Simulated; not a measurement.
# In2Hg2, a composed functional: a self-consistent calculation at fixed positions

Program: an electronic-structure code (development build), plane waves with its own PAW datasets. The cell is strained, with displaced atoms. It was generated, and needn't be a real material.

## Input

Lengths are in Å, energies in eV and positions fractional. Keys for the starting density, mixing and convergence are left out.

```yaml
crystal:
  lattice:
    - [3.579311, 2.029219, -4.473868]
    - [-1.808858, 3.134484, 0.026967]
    - [1.698984, 1.019656, 4.402451]
  atoms:
    - { symbol: In, position: [0.994461, 0.49823, 0.504416] }
    - { symbol: In, position: [0.505489, 0.978565, 0.010931] }
    - { symbol: Hg, position: [0.999802, 0.997424, 0.018847] }
    - { symbol: Hg, position: [0.489054, 0.503696, 0.502964] }
kpoints:
  mp_grid: { grid: [3, 5, 4], shift: [0.5, 0.5, 0.5] }
magnetization:
  spin_polarized: false
scf:
  occupations: { method: gaussian, width: 0.0394 }
  lower_state_search: "off"
hamiltonian:
  pseudopotentials: { kind: paw }
  xc: { exchange: r2scan, correlation: pbesol }
basis:
  ecutwfc: 500
```

## Result

- Free energy: -38925.6104 eV per cell, -9731.4026 eV per atom (its zero depends on the PAW datasets)
- Energy extrapolated to zero smearing: -38925.6096 eV per cell
- Valence electrons: 66
- k-points at the start of the run: 30
- Spin: not polarised

Electrons near each atom are the smooth valence density's integral over a sphere (radii in Å: In 1.40, Hg 1.40). The spheres may overlap, only waves up to 11 Å⁻¹ are summed, and the values aren't ionic charges.

| Atom | Electrons |
|---|---|
| In 1 | 11.40 |
| In 2 | 11.40 |
| Hg 3 | 18.63 |
| Hg 4 | 18.63 |

Long-wave Fourier components of the smooth valence density, as its integral over the cell times exp(-iG·r), in electrons:

| h k l | d, Å | Re | Im |
|---|---|---|---|
| 1 0 0 | 5.588 | 0.04 | -0.41 |
| 0 0 1 | 4.438 | -0.13 | -1.98 |
| 1 0 -1 | 4.425 | 12.0 | 2.34 |
| 0 1 0 | 3.619 | -0.08 | 1.63 |
| 1 -1 0 | 3.045 | 10.1 | 2.09 |
| 1 1 0 | 3.030 | 10.1 | -0.32 |
| 1 0 1 | 2.955 | 9.79 | -0.11 |
| 2 0 -1 | 2.943 | 0.09 | -1.15 |
| 1 -1 -1 | 2.822 | 0.04 | 1.00 |
| 0 1 1 | 2.819 | 37.9 | -1.36 |
| 2 0 0 | 2.794 | 37.5 | 1.65 |
| 0 1 -1 | 2.790 | 37.3 | 3.22 |
| 1 1 -1 | 2.781 | 0.00 | 0.18 |
| 1 0 -2 | 2.414 | -0.22 | 1.23 |

This state isn't known to be the ground state.
